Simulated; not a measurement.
# Br6S2Au, RPBE: a self-consistent calculation at fixed positions

Program: an electronic-structure code (development build), plane waves with its own PAW datasets. The cell is a known structure type with other elements put in, then strained and with its atoms displaced. It was generated, and needn't be a real material.

## Input

Lengths are in Å, energies in eV and positions fractional. Keys for the starting density, mixing and convergence are left out.

```yaml
crystal:
  lattice:
    - [4.538965, -0.012776, -0.052568]
    - [-0.580616, 7.145296, 0.059771]
    - [-1.29365, -2.141404, 8.220244]
  atoms:
    - { symbol: Br, position: [0.27401, 0.206311, 0.433796] }
    - { symbol: Br, position: [0.809806, 0.801237, 0.550542] }
    - { symbol: S, position: [0.302509, 0.232501, 0.191832] }
    - { symbol: S, position: [0.691895, 0.74137, 0.779766] }
    - { symbol: Br, position: [0.286089, 0.149216, 0.85101] }
    - { symbol: Br, position: [0.721633, 0.835761, 0.144551] }
    - { symbol: Au, position: [0.031416, 0.00706, 0.001406] }
    - { symbol: Br, position: [0.08946, 0.520709, 0.205793] }
    - { symbol: Br, position: [0.903471, 0.529173, 0.782518] }
kpoints:
  mp_grid: { grid: [4, 3, 3], shift: [0.5, 0.0, 0.0] }
magnetization:
  spin_polarized: false
scf:
  occupations: { method: fermi_dirac }
  lower_state_search: "off"
hamiltonian:
  pseudopotentials: { kind: paw }
  xc: rpbe
basis:
  ecutwfc: 420
```

## Result

- Free energy: -31708.5901 eV per cell, -3523.1767 eV per atom (its zero depends on the PAW datasets)
- Energy extrapolated to zero smearing: -31708.5280 eV per cell
- Valence electrons: 73
- k-points at the start of the run: 18
- Spin: not polarised

Electrons near each atom are the smooth valence density's integral over a sphere (radii in Å: Br 1.40, S 1.32, Au 1.40). The spheres may overlap, only waves up to 11 Å⁻¹ are summed, and the values aren't ionic charges.

| Atom | Electrons |
|---|---|
| Br 1 | 6.15 |
| Br 2 | 6.09 |
| S 3 | 5.61 |
| S 4 | 5.81 |
| Br 5 | 6.35 |
| Br 6 | 6.11 |
| Au 7 | 18.31 |
| Br 8 | 6.02 |
| Br 9 | 6.55 |

Long-wave Fourier components of the smooth valence density, as its integral over the cell times exp(-iG·r), in electrons:

| h k l | d, Å | Re | Im |
|---|---|---|---|
| 0 0 1 | 8.220 | 19.4 | -0.36 |
| 0 1 0 | 6.925 | 15.8 | 1.32 |
| 0 1 -1 | 6.084 | 20.6 | -0.53 |
| 0 1 1 | 4.752 | 8.65 | -1.33 |
| 1 0 0 | 4.445 | 18.7 | -3.01 |
| 1 0 -1 | 4.254 | 21.1 | -3.66 |
| 0 0 2 | 4.110 | 4.80 | -1.40 |
| 0 1 -2 | 3.991 | 13.4 | -2.18 |
| 1 -1 0 | 3.974 | 27.6 | -6.10 |
| 1 0 1 | 3.638 | 5.82 | -2.94 |
| 1 1 -1 | 3.636 | 4.68 | -4.79 |
| 1 -1 -1 | 3.613 | 4.42 | -1.56 |
| 1 1 0 | 3.544 | -12.2 | -1.26 |
| 1 -1 1 | 3.543 | 15.3 | -0.60 |

This state isn't known to be the ground state.
